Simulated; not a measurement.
# B4Ir4Ca2, r2SCAN +U: a self-consistent calculation at fixed positions

Program: an electronic-structure code (development build), plane waves with its own PAW datasets. The cell is disordered. It was generated, and needn't be a real material.

## Input

Lengths are in Å, energies in eV and positions fractional. Keys for the starting density, mixing and convergence are left out.

```yaml
crystal:
  lattice:
    - [4.61655, -0.579844, 0.394073]
    - [0.326113, 5.777899, 0.04871]
    - [0.362682, 0.144773, 5.744265]
  atoms:
    - { symbol: B, position: [0.758885, 0.757612, 0.341754] }
    - { symbol: B, position: [0.351953, 0.130362, 0.732836] }
    - { symbol: B, position: [0.35186, 0.799744, 0.338709] }
    - { symbol: B, position: [0.123259, 0.03544, 0.497122] }
    - { symbol: Ir, position: [0.730282, 0.872698, 0.745845] }
    - { symbol: Ir, position: [0.12303, 0.917541, 0.049985] }
    - { symbol: Ir, position: [0.631571, 0.087451, 0.16438] }
    - { symbol: Ir, position: [0.678578, 0.394957, 0.837913] }
    - { symbol: Ca, position: [0.216237, 0.595346, 0.70155] }
    - { symbol: Ca, position: [0.200572, 0.411516, 0.20942] }
kpoints:
  mp_grid: { grid: [4, 3, 3], shift: [0.5, 0.0, 0.5] }
magnetization:
  spin_polarized: false
scf:
  occupations: { method: cold, width: 0.1234 }
  lower_state_search: "off"
hamiltonian:
  pseudopotentials: { kind: paw }
  xc: r2scan
  hubbard:
    projectors: all-electron-ortho-atomic
    sites: [{ species: Ir, l: d, u_eff: 3.13 }]
basis:
  ecutwfc: 500
```

## Result

- Free energy: -52049.5838 eV per cell, -5204.9584 eV per atom (its zero depends on the PAW datasets)
- Energy extrapolated to zero smearing: -52049.5848 eV per cell
- Valence electrons: 100
- k-points at the start of the run: 18
- Spin: not polarised

Electrons near each atom are the smooth valence density's integral over a sphere (radii in Å: B 1.15, Ir 1.40, Ca 1.40). The spheres may overlap, only waves up to 11 Å⁻¹ are summed, and the values aren't ionic charges.

| Atom | Electrons |
|---|---|
| B 1 | 2.51 |
| B 2 | 2.61 |
| B 3 | 2.96 |
| B 4 | 2.57 |
| Ir 5 | 16.02 |
| Ir 6 | 16.23 |
| Ir 7 | 16.23 |
| Ir 8 | 16.12 |
| Ca 9 | 8.89 |
| Ca 10 | 8.62 |

Eigenvalues of the Hubbard occupation matrices (for one spin):

- Ir 5 5d: 0.72 0.75 0.77 0.87 0.93
- Ir 6 5d: 0.72 0.75 0.81 0.86 0.91
- Ir 7 5d: 0.69 0.79 0.80 0.85 0.91
- Ir 8 5d: 0.70 0.81 0.87 0.90 0.93

Long-wave Fourier components of the smooth valence density, as the integral over the cell of the density times exp(-iG·r), in electrons:

| h k l | d, Å | Re | Im |
|---|---|---|---|
| 0 1 0 | 5.768 | 14.8 | 3.91 |
| 0 0 1 | 5.692 | 22.9 | 8.23 |
| 1 0 0 | 4.609 | -4.14 | 8.78 |
| 0 1 1 | 4.151 | -0.63 | -17.0 |
| 0 1 -1 | 3.959 | 17.0 | 6.03 |
| 1 0 1 | 3.869 | -13.9 | 1.09 |
| 1 -1 0 | 3.737 | -4.47 | -1.82 |
| 1 1 0 | 3.478 | 6.41 | 17.2 |
| 1 0 -1 | 3.350 | 14.1 | 5.33 |
| 1 -1 1 | 3.258 | 0.07 | -5.72 |
| 1 1 1 | 3.170 | 15.2 | 5.08 |
| 1 -1 -1 | 3.005 | -6.20 | -19.3 |
| 0 2 0 | 2.884 | 14.3 | 17.4 |
| 0 0 2 | 2.846 | -20.7 | -9.85 |

This state isn't known to be the ground state.
